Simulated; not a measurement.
# ZnAgF3, PBE: a self-consistent calculation at fixed positions

Program: an electronic-structure code (development build), plane waves with its own PAW datasets. The cell is disordered. It was generated, and needn't be a real material.

## Input

Lengths are in Å, energies in eV and positions fractional. Keys for the starting density, mixing and convergence are left out.

```yaml
crystal:
  lattice:
    - [3.89942, -0.391348, 0.11742]
    - [0.544494, 3.867129, 0.311203]
    - [0.444678, 1.021692, 4.330238]
  atoms:
    - { symbol: Zn, position: [0.957708, 0.533054, 0.312459] }
    - { symbol: Ag, position: [0.482801, 0.106721, 0.102716] }
    - { symbol: F, position: [0.435698, 0.341628, 0.546484] }
    - { symbol: F, position: [0.669095, 0.889523, 0.637104] }
    - { symbol: F, position: [0.194509, 0.637495, 0.748641] }
kpoints:
  mp_grid: { grid: [5, 5, 4], shift: [0.0, 0.0, 0.0] }
magnetization:
  spin_polarized: false
scf:
  occupations: { method: fermi_dirac }
  lower_state_search: "off"
hamiltonian:
  pseudopotentials: { kind: paw }
  xc: pbe
basis:
  ecutwfc: 420
```

## Result

- Free energy: -13328.5502 eV per cell, -2665.7100 eV per atom (its zero depends on the PAW datasets)
- Energy extrapolated to zero smearing: -13328.5174 eV per cell
- Valence electrons: 52
- k-points at the start of the run: 51
- Spin: not polarised

Electrons near each atom are the smooth valence density's integral over a sphere (radii in Å: Zn 1.40, Ag 1.40, F 0.96). The spheres may overlap, only waves up to 11 Å⁻¹ are summed, and the values aren't ionic charges.

| Atom | Electrons |
|---|---|
| Zn 1 | 10.78 |
| Ag 2 | 17.80 |
| F 3 | 6.64 |
| F 4 | 6.61 |
| F 5 | 6.59 |

Long-wave Fourier components of the smooth valence density, as its integral over the cell times exp(-iG·r), in electrons:

| h k l | d, Å | Re | Im |
|---|---|---|---|
| 0 0 1 | 4.222 | -1.58 | -5.30 |
| 1 0 0 | 3.899 | -11.9 | -1.88 |
| 0 1 0 | 3.716 | -0.28 | -3.53 |
| 0 1 1 | 3.361 | 2.64 | -4.96 |
| 1 0 1 | 3.013 | -3.29 | -4.37 |
| 1 0 -1 | 2.735 | -9.26 | -1.35 |
| 1 1 0 | 2.703 | -19.1 | 17.1 |
| 1 -1 0 | 2.678 | -14.8 | -7.73 |
| 1 1 1 | 2.661 | -6.49 | 11.3 |
| 1 -1 -1 | 2.445 | 4.17 | -13.2 |
| 0 1 -1 | 2.436 | 16.9 | -4.72 |
| 0 1 2 | 2.148 | 1.30 | -22.9 |
| 1 -1 1 | 2.114 | -17.3 | 2.75 |
| 0 0 2 | 2.111 | -3.63 | -10.5 |

This state isn't known to be the ground state.
